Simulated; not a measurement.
# Zn6Zr2, HSE06: a self-consistent calculation at fixed positions

Program: an electronic-structure code (development build), plane waves with its own PAW datasets. The cell is a known structure type with other elements put in, then strained and with its atoms displaced. It was generated, and needn't be a real material.

## Input

Lengths are in Å, energies in eV and positions fractional. Keys for the starting density, mixing and convergence are left out.

```yaml
crystal:
  lattice:
    - [0.04285, 3.990694, 0.014456]
    - [4.061216, 0.04285, -0.043212]
    - [2.145404, 1.985535, -8.764564]
  atoms:
    - { symbol: Zn, position: [0.498314, 0.004434, 0.979329] }
    - { symbol: Zn, position: [0.019836, 0.520141, 0.999268] }
    - { symbol: Zn, position: [0.765769, 0.260881, 0.530959] }
    - { symbol: Zn, position: [0.311452, 0.74729, 0.482377] }
    - { symbol: Zn, position: [0.404751, 0.364688, 0.24856] }
    - { symbol: Zn, position: [0.663093, 0.548082, 0.761004] }
    - { symbol: Zr, position: [0.182964, 0.080685, 0.772475] }
    - { symbol: Zr, position: [0.832259, 0.829397, 0.251119] }
kpoints:
  mp_grid: { grid: [3, 3, 1], shift: [0, 0, 0] }
magnetization:
  spin_polarized: false
scf:
  occupations: { method: fermi_dirac }
hamiltonian:
  pseudopotentials: { kind: paw }
  xc: hse06
basis:
  ecutwfc: 420
```

## Result

The hybrid ran on the mesh above. Its free energy and density were then corrected to a 5×5×2 mesh, by adding the change that a PBE run showed between the two meshes.

- Free energy: -28285.4215 eV per cell, -3535.6777 eV per atom (its zero depends on the PAW datasets)
- Valence electrons: 96
- k-points at the start of the run: 5
- Spin: not polarised

Electrons near each atom are the smooth valence density's integral over a sphere (radii in Å: Zn 1.40, Zr 1.40). The spheres may overlap, only waves up to 11 Å⁻¹ are summed, and the values aren't ionic charges.

| Atom | Electrons |
|---|---|
| Zn 1 | 11.41 |
| Zn 2 | 11.27 |
| Zn 3 | 11.23 |
| Zn 4 | 11.23 |
| Zn 5 | 11.34 |
| Zn 6 | 11.43 |
| Zr 7 | 10.07 |
| Zr 8 | 9.99 |

Long-wave Fourier components of the smooth valence density, as its integral over the cell times exp(-iG·r), in electrons:

| h k l | d, Å | Re | Im |
|---|---|---|---|
| 0 0 1 | 8.748 | 2.57 | 2.35 |
| 0 0 2 | 4.374 | 2.30 | 4.77 |
| 0 1 1 | 3.974 | 4.40 | 1.66 |
| 0 1 0 | 3.936 | -5.90 | -0.37 |
| 1 0 0 | 3.896 | -8.79 | 1.83 |
| 1 0 1 | 3.884 | -0.23 | -0.66 |
| 0 1 2 | 3.366 | -0.21 | 5.83 |
| 1 0 -1 | 3.305 | 6.19 | -3.80 |
| 0 1 -1 | 3.299 | -1.30 | -0.57 |
| 1 0 2 | 3.282 | 9.71 | -6.57 |
| 0 0 3 | 2.916 | -2.97 | 5.81 |
| 1 1 1 | 2.877 | -5.64 | 8.26 |
| 1 -1 0 | 2.816 | -8.32 | -7.65 |
| 1 1 2 | 2.741 | 2.00 | -5.06 |

This state isn't known to be the ground state.
